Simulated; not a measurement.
# Ni2O, PBEsol: a self-consistent calculation at fixed positions

Program: an electronic-structure code (development build), plane waves with its own PAW datasets. The cell is a known structure type with other elements put in, at an estimated volume. It was generated, and needn't be a real material.

## Input

Lengths are in Å, energies in eV and positions fractional. Keys for the starting density, mixing and convergence are left out.

```yaml
crystal:
  lattice:
    - [2.673842, 0.0, 0.0]
    - [-1.336921, 2.31562, 0.0]
    - [0.0, 0.0, 4.358272]
  atoms:
    - { symbol: Ni, position: [0.33333, 0.66667, 0.261] }
    - { symbol: Ni, position: [0.66667, 0.33333, 0.796] }
    - { symbol: O, position: [0.0, 0.0, 0.028] }
kpoints:
  mp_grid: { grid: [8, 8, 4], shift: [0.0, 0.0, 0.0] }
magnetization:
  spin_polarized: false
scf:
  occupations: { method: fermi_dirac }
  lower_state_search: "off"
hamiltonian:
  pseudopotentials: { kind: paw }
  xc: pbesol
basis:
  ecutwfc: 420
```

## Result

- Free energy: -12167.6354 eV per cell, -4055.8785 eV per atom (its zero depends on the PAW datasets)
- Energy extrapolated to zero smearing: -12167.5859 eV per cell
- Valence electrons: 42
- k-points at the start of the run: 35
- Spin: not polarised

Electrons near each atom are the smooth valence density's integral over a sphere (radii in Å: Ni 1.38, O 0.95). The spheres may overlap, only waves up to 11 Å⁻¹ are summed, and the values aren't ionic charges.

| Atom | Electrons |
|---|---|
| Ni 1 | 18.69 |
| Ni 2 | 18.70 |
| O 3 | 5.95 |

Long-wave Fourier components of the smooth valence density, as its integral over the cell times exp(-iG·r), in electrons:

| h k l | d, Å | Re | Im |
|---|---|---|---|
| 0 0 1 | 4.358 | 8.28 | -1.48 |
| 0 1 0 | 2.316 | -8.20 | 0.00 |
| 1 0 0 | 2.316 | -8.20 | 0.00 |
| 1 -1 0 | 2.316 | -8.20 | 0.00 |
| 0 0 2 | 2.179 | -17.4 | 6.52 |
| 0 1 1 | 2.045 | 20.0 | -3.60 |
| 0 1 -1 | 2.045 | -16.2 | -2.95 |
| 1 0 1 | 2.045 | -16.2 | 2.95 |
| 1 0 -1 | 2.045 | 20.0 | 3.60 |
| 1 -1 1 | 2.045 | 20.0 | -3.60 |
| 1 -1 -1 | 2.045 | -16.2 | -2.95 |
| 0 1 2 | 1.587 | 12.6 | -4.71 |
| 0 1 -2 | 1.587 | 6.57 | 2.45 |
| 1 0 2 | 1.587 | 6.57 | -2.45 |

This state isn't known to be the ground state.
